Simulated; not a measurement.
# SO4Zn, Hartree-Fock: a self-consistent calculation at fixed positions

Program: an electronic-structure code (development build), plane waves with its own PAW datasets. The cell matches entry 1539120 of the Crystallography Open Database, at 1.010 times its volume per atom.

## Input

Lengths are in Å, energies in eV and positions fractional. Keys for the starting density, mixing and convergence are left out.

```yaml
crystal:
  lattice:
    - [0.0, 3.600044, 3.600044]
    - [3.600044, 0.0, 3.600044]
    - [3.600044, 3.600044, 0.0]
  atoms:
    - { symbol: S, position: [0.0, 0.0, 0.0] }
    - { symbol: O, position: [0.88, 0.88, 0.88] }
    - { symbol: O, position: [0.88, 0.88, 0.36] }
    - { symbol: O, position: [0.36, 0.88, 0.88] }
    - { symbol: O, position: [0.88, 0.36, 0.88] }
    - { symbol: Zn, position: [0.75, 0.75, 0.75] }
kpoints:
  mp_grid: { grid: [3, 3, 3], shift: [0, 0, 0] }
magnetization:
  spin_polarized: false
scf:
  occupations: { method: cold, width: 0.1023 }
hamiltonian:
  pseudopotentials: { kind: paw }
  xc: hf
basis:
  ecutwfc: 420
```

## Result

The hybrid ran on the mesh above. Its free energy and density were then corrected to a 4×4×4 mesh, by adding the change that a PBE run showed between the two meshes.

- Free energy: -6400.7411 eV per cell, -1066.7902 eV per atom (its zero depends on the PAW datasets)
- Valence electrons: 42
- k-points at the start of the run: 4
- Spin: not polarised

Electrons near each atom are the smooth valence density's integral over a sphere (radii in Å: S 1.32, O 0.95, Zn 1.40). The spheres may overlap, only waves up to 11 Å⁻¹ are summed, and the values aren't ionic charges.

| Atom | Electrons |
|---|---|
| S 1 | 9.63 |
| O 2 | 6.21 |
| O 3 | 6.21 |
| O 4 | 6.21 |
| O 5 | 6.21 |
| Zn 6 | 15.34 |

Long-wave Fourier components of the smooth valence density, as its integral over the cell times exp(-iG·r), in electrons:

| h k l | d, Å | Re | Im |
|---|---|---|---|
| 0 0 1 | 4.157 | 11.4 | 16.4 |
| 0 1 0 | 4.157 | 11.4 | 16.4 |
| 1 0 0 | 4.157 | 11.4 | 16.4 |
| 1 1 1 | 4.157 | 11.4 | -16.4 |
| 0 1 1 | 3.600 | -5.11 | 0.00 |
| 1 0 1 | 3.600 | -5.11 | 0.00 |
| 1 1 0 | 3.600 | -5.11 | 0.00 |
| 0 1 -1 | 2.546 | 9.16 | 0.00 |
| 1 0 -1 | 2.546 | 9.16 | 0.00 |
| 1 1 2 | 2.546 | 9.16 | 0.00 |
| 1 2 1 | 2.546 | 9.16 | 0.00 |
| 1 -1 0 | 2.546 | 9.16 | 0.00 |
| 2 1 1 | 2.546 | 9.16 | 0.00 |
| 0 1 2 | 2.171 | -3.75 | -1.96 |

This state isn't known to be the ground state.
